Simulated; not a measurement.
# VF6Cs2Tl, PBE: a self-consistent calculation at fixed positions

Program: an electronic-structure code (development build), plane waves with its own PAW datasets. The cell is strained, with displaced atoms. It was generated, and needn't be a real material.

## Input

Lengths are in Å, energies in eV and positions fractional. Keys for the starting density, mixing and convergence are left out.

```yaml
crystal:
  lattice:
    - [-0.018612, 4.456788, 4.50758]
    - [4.447561, -0.003591, 4.492558]
    - [4.461911, 4.456117, -0.017941]
  atoms:
    - { symbol: V, position: [0.98409, 0.9928, 0.018654] }
    - { symbol: F, position: [0.788766, 0.220297, 0.189883] }
    - { symbol: F, position: [0.197827, 0.806105, 0.202502] }
    - { symbol: F, position: [0.192785, 0.789319, 0.778728] }
    - { symbol: F, position: [0.761711, 0.195192, 0.838944] }
    - { symbol: F, position: [0.213693, 0.192058, 0.788851] }
    - { symbol: F, position: [0.784325, 0.789293, 0.204738] }
    - { symbol: Cs, position: [0.207993, 0.265823, 0.25718] }
    - { symbol: Cs, position: [0.752283, 0.72324, 0.738216] }
    - { symbol: Tl, position: [0.513732, 0.50536, 0.48309] }
kpoints:
  mp_grid: { grid: [4, 4, 4], shift: [0.0, 0.0, 0.5] }
magnetization:
  spin_polarized: false
scf:
  occupations: { method: cold, width: 0.1489 }
  lower_state_search: "off"
hamiltonian:
  pseudopotentials: { kind: paw }
  xc: pbe
total_charge: 1
basis:
  ecutwfc: 420
```

## Result

- Free energy: -30564.5448 eV per cell, -3056.4545 eV per atom (its zero depends on the PAW datasets)
- Energy extrapolated to zero smearing: -30564.5095 eV per cell
- Valence electrons: 85
- k-points at the start of the run: 32
- Spin: not polarised

Electrons near each atom are the smooth valence density's integral over a sphere (radii in Å: V 1.40, F 0.96, Cs 1.40, Tl 1.40). The spheres may overlap, only waves up to 11 Å⁻¹ are summed, and the values aren't ionic charges.

| Atom | Electrons |
|---|---|
| V 1 | 13.99 |
| F 2 | 6.73 |
| F 3 | 6.73 |
| F 4 | 6.68 |
| F 5 | 6.73 |
| F 6 | 6.68 |
| F 7 | 6.73 |
| Cs 8 | 6.68 |
| Cs 9 | 6.68 |
| Tl 10 | 11.14 |

Long-wave Fourier components of the smooth valence density, as its integral over the cell times exp(-iG·r), in electrons:

| h k l | d, Å | Re | Im |
|---|---|---|---|
| 1 0 0 | 5.183 | 11.4 | 2.63 |
| 0 0 1 | 5.182 | 12.1 | -2.47 |
| 0 1 0 | 5.160 | 10.0 | 0.86 |
| 1 1 1 | 5.154 | 10.6 | 1.15 |
| 1 1 0 | 4.509 | 23.0 | -0.20 |
| 0 1 1 | 4.464 | 23.0 | -1.96 |
| 1 0 1 | 4.458 | 24.0 | 0.90 |
| 1 0 -1 | 3.184 | 13.2 | 4.43 |
| 0 1 -1 | 3.171 | 15.9 | -2.38 |
| 2 1 1 | 3.169 | 13.1 | 2.24 |
| 1 2 1 | 3.161 | 13.6 | -0.86 |
| 1 -1 0 | 3.156 | 14.0 | -2.08 |
| 1 1 2 | 3.153 | 15.0 | 1.29 |
| 1 1 -1 | 2.719 | 3.28 | 4.24 |

This state isn't known to be the ground state.
